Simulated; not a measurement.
# AgBr, PBE: a self-consistent calculation at fixed positions

Program: an electronic-structure code (development build), plane waves with its own PAW datasets. The cell matches entry 1509151 of the Crystallography Open Database, at 0.989 times its volume per atom.

## Input

Lengths are in Å, energies in eV and positions fractional. Keys for the starting density, mixing and convergence are left out.

```yaml
crystal:
  lattice:
    - [0.0, 2.859831, 2.859831]
    - [2.859831, 0.0, 2.859831]
    - [2.859831, 2.859831, 0.0]
  atoms:
    - { symbol: Ag, position: [0.0, 0.0, 0.0] }
    - { symbol: Br, position: [0.5, 0.5, 0.5] }
kpoints:
  mp_grid: { grid: [5, 5, 5], shift: [0.0, 0.0, 0.0] }
magnetization:
  spin_polarized: false
scf:
  occupations: { method: fermi_dirac }
  lower_state_search: "off"
hamiltonian:
  pseudopotentials: { kind: paw }
  xc: pbe
basis:
  ecutwfc: 420
```

## Result

- Free energy: -10374.3357 eV per cell, -5187.1678 eV per atom (its zero depends on the PAW datasets)
- Energy extrapolated to zero smearing: -10374.3349 eV per cell
- Valence electrons: 26
- k-points at the start of the run: 10
- Spin: not polarised

Electrons near each atom are the smooth valence density's integral over a sphere (radii in Å: Ag 1.40, Br 1.40). The spheres may overlap, only waves up to 11 Å⁻¹ are summed, and the values aren't ionic charges.

| Atom | Electrons |
|---|---|
| Ag 1 | 17.89 |
| Br 2 | 6.09 |

Long-wave Fourier components of the smooth valence density, as its integral over the cell times exp(-iG·r), in electrons:

| h k l | d, Å | Re | Im |
|---|---|---|---|
| 0 0 1 | 3.302 | 10.1 | 0.00 |
| 0 1 0 | 3.302 | 10.1 | 0.00 |
| 1 0 0 | 3.302 | 10.1 | 0.00 |
| 1 1 1 | 3.302 | 10.1 | 0.00 |
| 0 1 1 | 2.860 | 14.8 | 0.00 |
| 1 0 1 | 2.860 | 14.8 | 0.00 |
| 1 1 0 | 2.860 | 14.8 | 0.00 |
| 0 1 -1 | 2.022 | 9.39 | 0.00 |
| 1 0 -1 | 2.022 | 9.39 | 0.00 |
| 1 1 2 | 2.022 | 9.39 | 0.00 |
| 1 2 1 | 2.022 | 9.39 | 0.00 |
| 1 -1 0 | 2.022 | 9.39 | 0.00 |
| 2 1 1 | 2.022 | 9.39 | 0.00 |
| 1 1 -1 | 1.724 | 6.52 | 0.00 |

This state isn't known to be the ground state.
